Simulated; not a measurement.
# Al16P15Si, PBE: a self-consistent calculation at fixed positions

Program: an electronic-structure code (development build), plane waves with its own PAW datasets. The cell is a crystal's, with a point defect. It was generated, and needn't be a real material.

## Input

Lengths are in Å, energies in eV and positions fractional. Keys for the starting density, mixing and convergence are left out.

```yaml
crystal:
  lattice:
    - [-5.46531968, 5.46531968, 5.46531968]
    - [5.46531968, -5.46531968, 5.46531968]
    - [5.46531968, 5.46531968, -5.46531968]
  atoms:
    - { symbol: Al, position: [0.0, 0.0, 0.996393247] }
    - { symbol: Al, position: [0.0, 0.246393247, 0.75] }
    - { symbol: Al, position: [0.0, 0.5, 0.5] }
    - { symbol: Al, position: [0.0, 0.75, 0.25] }
    - { symbol: Al, position: [0.246393247, 0.0, 0.75] }
    - { symbol: Al, position: [0.25, 0.25, 0.5] }
    - { symbol: Al, position: [0.25, 0.5, 0.25] }
    - { symbol: Al, position: [0.25, 0.75, 0.0] }
    - { symbol: Al, position: [0.5, 0.0, 0.5] }
    - { symbol: Al, position: [0.5, 0.25, 0.25] }
    - { symbol: Al, position: [0.5, 0.5, 0.0] }
    - { symbol: Al, position: [0.5, 0.75, 0.75] }
    - { symbol: Al, position: [0.75, 0.0, 0.25] }
    - { symbol: Al, position: [0.75, 0.25, 0.0] }
    - { symbol: Al, position: [0.75, 0.5, 0.75] }
    - { symbol: Al, position: [0.753606753, 0.753606753, 0.503606753] }
    - { symbol: P, position: [0.25, 0.25, 0.25] }
    - { symbol: P, position: [0.25, 0.5, 0.0] }
    - { symbol: P, position: [0.25, 0.75, 0.75] }
    - { symbol: P, position: [0.25, 0.0, 0.5] }
    - { symbol: P, position: [0.5, 0.25, 0.0] }
    - { symbol: P, position: [0.5, 0.5, 0.75] }
    - { symbol: P, position: [0.5, 0.75, 0.5] }
    - { symbol: P, position: [0.5, 0.0, 0.25] }
    - { symbol: P, position: [0.75, 0.25, 0.75] }
    - { symbol: P, position: [0.75, 0.5, 0.5] }
    - { symbol: P, position: [0.75, 0.75, 0.25] }
    - { symbol: P, position: [0.75, 0.0, 0.0] }
    - { symbol: P, position: [0.0, 0.25, 0.5] }
    - { symbol: P, position: [0.0, 0.5, 0.25] }
    - { symbol: P, position: [0.0, 0.75, 0.0] }
    - { symbol: Si, position: [0.0, 0.0, 0.75], spin: 1.0 }
kpoints:
  mp_grid: { grid: [3, 3, 3], shift: [0.0, 0.0, 0.0] }
magnetization:
  spin_polarized: true
scf:
  occupations: { method: gaussian, width: 0.0106 }
hamiltonian:
  pseudopotentials: { kind: paw }
  xc: pbe
basis:
  ecutwfc: 420
```

## Result

- Free energy: -20588.2635 eV per cell, -643.3832 eV per atom (its zero depends on the PAW datasets)
- Energy extrapolated to zero smearing: -20588.2629 eV per cell
- Valence electrons: 127
- k-points at the start of the run: 4
- Spin: collinear, with every site's spin moment under 0.01 μB

Electrons near each atom are the smooth valence density's integral over a sphere (radii in Å: Al 1.40, P 1.39, Si 1.40). The spheres may overlap, only waves up to 11 Å⁻¹ are summed, and the values aren't ionic charges.

| Atom | Electrons |
|---|---|
| Al 1 | 2.35 |
| Al 2 | 2.35 |
| Al 3 | 2.32 |
| Al 4 | 2.32 |
| Al 5 | 2.35 |
| Al 6 | 2.32 |
| Al 7 | 2.32 |
| Al 8 | 2.32 |
| Al 9 | 2.32 |
| Al 10 | 2.32 |
| Al 11 | 2.32 |
| Al 12 | 2.32 |
| Al 13 | 2.32 |
| Al 14 | 2.32 |
| Al 15 | 2.32 |
| Al 16 | 2.35 |
| P 17 | 4.76 |
| P 18 | 4.76 |
| P 19 | 4.76 |
| P 20 | 4.76 |
| P 21 | 4.76 |
| P 22 | 4.77 |
| P 23 | 4.76 |
| P 24 | 4.77 |
| P 25 | 4.76 |
| P 26 | 4.76 |
| P 27 | 4.76 |
| P 28 | 4.76 |
| P 29 | 4.76 |
| P 30 | 4.77 |
| P 31 | 4.76 |
| Si 32 | 3.68 |

Long-wave Fourier components of the smooth valence density, as its integral over the cell times exp(-iG·r), in electrons:

| h k l | d, Å | Re | Im |
|---|---|---|---|
| 0 0 1 | 7.729 | 0.00 | -0.80 |
| 0 1 0 | 7.729 | -0.80 | 0.00 |
| 0 1 -1 | 7.729 | 0.00 | 0.80 |
| 1 0 0 | 7.729 | -0.80 | 0.00 |
| 1 0 -1 | 7.729 | 0.00 | 0.80 |
| 1 -1 0 | 7.729 | -0.80 | 0.00 |
| 1 1 -1 | 5.465 | 0.00 | 0.70 |
| 1 -1 1 | 5.465 | 0.00 | -0.70 |
| 1 -1 -1 | 5.465 | 0.00 | 0.70 |
| 0 1 1 | 4.462 | -0.05 | -0.76 |
| 0 1 -2 | 4.462 | 0.76 | -0.05 |
| 0 2 -1 | 4.462 | -0.05 | 0.76 |
| 1 0 1 | 4.462 | -0.05 | -0.76 |
| 1 0 -2 | 4.462 | 0.76 | -0.05 |

This state isn't known to be the ground state.
